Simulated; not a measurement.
# LuFe2O4, r2SCAN: a self-consistent calculation at fixed positions

Program: an electronic-structure code (development build), plane waves with its own PAW datasets. The cell is strained, with displaced atoms. It was generated, and needn't be a real material.

## Input

Lengths are in Å, energies in eV and positions fractional. Keys for the starting density, mixing and convergence are left out.

```yaml
crystal:
  lattice:
    - [3.564983, -0.059623, -0.093363]
    - [-1.834127, 2.978032, 0.036854]
    - [-0.19424, -1.993269, 8.097276]
  atoms:
    - { symbol: Lu, position: [0.051305, 0.096228, 0.011307] }
    - { symbol: Fe, position: [0.24164, 0.437148, 0.639409], spin: 4.0 }
    - { symbol: Fe, position: [0.758734, 0.5036, 0.344293], spin: -4.0 }
    - { symbol: O, position: [0.157276, 0.28018, 0.375026] }
    - { symbol: O, position: [0.853727, 0.702974, 0.580309] }
    - { symbol: O, position: [0.320503, 0.619278, 0.886551] }
    - { symbol: O, position: [0.705921, 0.411009, 0.148556] }
kpoints:
  mp_grid: { grid: [6, 6, 3], shift: [0.0, 0.0, 0.5] }
magnetization:
  spin_polarized: true
scf:
  occupations: { method: methfessel_paxton, width: 0.0707 }
hamiltonian:
  pseudopotentials: { kind: paw }
  xc: r2scan
basis:
  ecutwfc: 500
```

## Result

- Free energy: -25993.4938 eV per cell, -3713.3563 eV per atom (its zero depends on the PAW datasets)
- Energy extrapolated to zero smearing: -25993.4939 eV per cell
- Valence electrons: 81
- k-points at the start of the run: 56
- Spin: collinear
- Total spin moment of the cell: about -0.3 μB

Electrons near each atom are the smooth valence density's integral over a sphere (radii in Å: Lu 1.40, Fe 1.40, O 0.95). The spheres may overlap, only waves up to 11 Å⁻¹ are summed, and the values aren't ionic charges. The spin moments are the program's own, from other spheres that don't overlap.

| Atom | Electrons | Spin moment, μB |
|---|---|---|
| Lu 1 | 23.12 | -0.01 |
| Fe 2 | 15.48 | 3.50 |
| Fe 3 | 17.08 | -3.13 |
| O 4 | 5.76 | -0.25 |
| O 5 | 5.76 | 0.18 |
| O 6 | 5.79 | 0.04 |
| O 7 | 6.02 | -0.12 |

Long-wave Fourier components of the smooth valence density, as the integral over the cell of the density times exp(-iG·r), in electrons:

| h k l | d, Å | Re | Im |
|---|---|---|---|
| 0 0 1 | 8.082 | 3.87 | -4.75 |
| 0 0 2 | 4.041 | 14.4 | -2.57 |
| 1 -1 0 | 3.086 | 23.6 | 3.68 |
| 1 -1 1 | 2.968 | -11.5 | 7.01 |
| 1 0 0 | 2.961 | 19.4 | -5.36 |
| 1 0 -1 | 2.948 | -10.1 | -3.49 |
| 0 1 -1 | 2.928 | 29.9 | -7.97 |
| 0 1 0 | 2.858 | -16.4 | -13.0 |
| 1 -1 -1 | 2.806 | 26.3 | 4.57 |
| 0 0 3 | 2.694 | 32.0 | 3.02 |
| 0 1 -2 | 2.659 | 21.7 | -3.71 |
| 1 0 1 | 2.638 | 26.5 | -6.79 |
| 1 0 -2 | 2.611 | 22.7 | -4.29 |
| 1 -1 2 | 2.559 | 22.1 | 1.34 |

This state isn't known to be the ground state.
